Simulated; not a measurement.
# Zr2Te2Ge2, PBE: a self-consistent calculation at fixed positions

Program: an electronic-structure code (development build), plane waves with its own PAW datasets. The cell matches entry 1538437 of the Crystallography Open Database, at 1.049 times its volume per atom.

## Input

Lengths are in Å, energies in eV and positions fractional. Keys for the starting density, mixing and convergence are left out.

```yaml
crystal:
  lattice:
    - [3.891671, 0.0, 0.0]
    - [0.0, 3.891671, 0.0]
    - [0.0, 0.0, 8.738478]
  atoms:
    - { symbol: Zr, position: [0.0, 0.5, 0.244] }
    - { symbol: Zr, position: [0.5, 0.0, 0.756] }
    - { symbol: Te, position: [0.0, 0.5, 0.623] }
    - { symbol: Te, position: [0.5, 0.0, 0.377] }
    - { symbol: Ge, position: [0.0, 0.0, 0.0] }
    - { symbol: Ge, position: [0.5, 0.5, 0.0] }
kpoints:
  mp_grid: { grid: [5, 5, 2], shift: [0.0, 0.0, 0.0] }
magnetization:
  spin_polarized: false
scf:
  occupations: { method: fermi_dirac }
  lower_state_search: "off"
hamiltonian:
  pseudopotentials: { kind: paw }
  xc: pbe
basis:
  ecutwfc: 420
```

## Result

- Free energy: -30922.3091 eV per cell, -5153.7182 eV per atom (its zero depends on the PAW datasets)
- Energy extrapolated to zero smearing: -30922.2715 eV per cell
- Valence electrons: 84
- k-points at the start of the run: 12
- Spin: not polarised

Electrons near each atom are the smooth valence density's integral over a sphere (radii in Å: Zr 1.40, Te 1.40, Ge 1.40). The spheres may overlap, only waves up to 11 Å⁻¹ are summed, and the values aren't ionic charges.

| Atom | Electrons |
|---|---|
| Zr 1 | 10.01 |
| Zr 2 | 10.01 |
| Te 3 | 14.23 |
| Te 4 | 14.23 |
| Ge 5 | 12.99 |
| Ge 6 | 12.99 |

Long-wave Fourier components of the smooth valence density, as its integral over the cell times exp(-iG·r), in electrons:

| h k l | d, Å | Re | Im |
|---|---|---|---|
| 0 0 1 | 8.739 | 6.12 | 0.00 |
| 0 0 2 | 4.369 | 7.10 | 0.00 |
| 0 1 1 | 3.555 | 0.00 | -0.95 |
| 0 1 -1 | 3.555 | 0.00 | 0.95 |
| 1 0 1 | 3.555 | 0.00 | 0.95 |
| 1 0 -1 | 3.555 | 0.00 | -0.95 |
| 0 0 3 | 2.913 | 30.0 | 0.00 |
| 0 1 2 | 2.906 | 0.00 | 19.2 |
| 0 1 -2 | 2.906 | 0.00 | -19.2 |
| 1 0 2 | 2.906 | 0.00 | -19.2 |
| 1 0 -2 | 2.906 | 0.00 | 19.2 |
| 1 1 0 | 2.752 | -9.51 | 0.00 |
| 1 -1 0 | 2.752 | -9.51 | 0.00 |
| 1 1 1 | 2.625 | 29.3 | 0.00 |

This state isn't known to be the ground state.
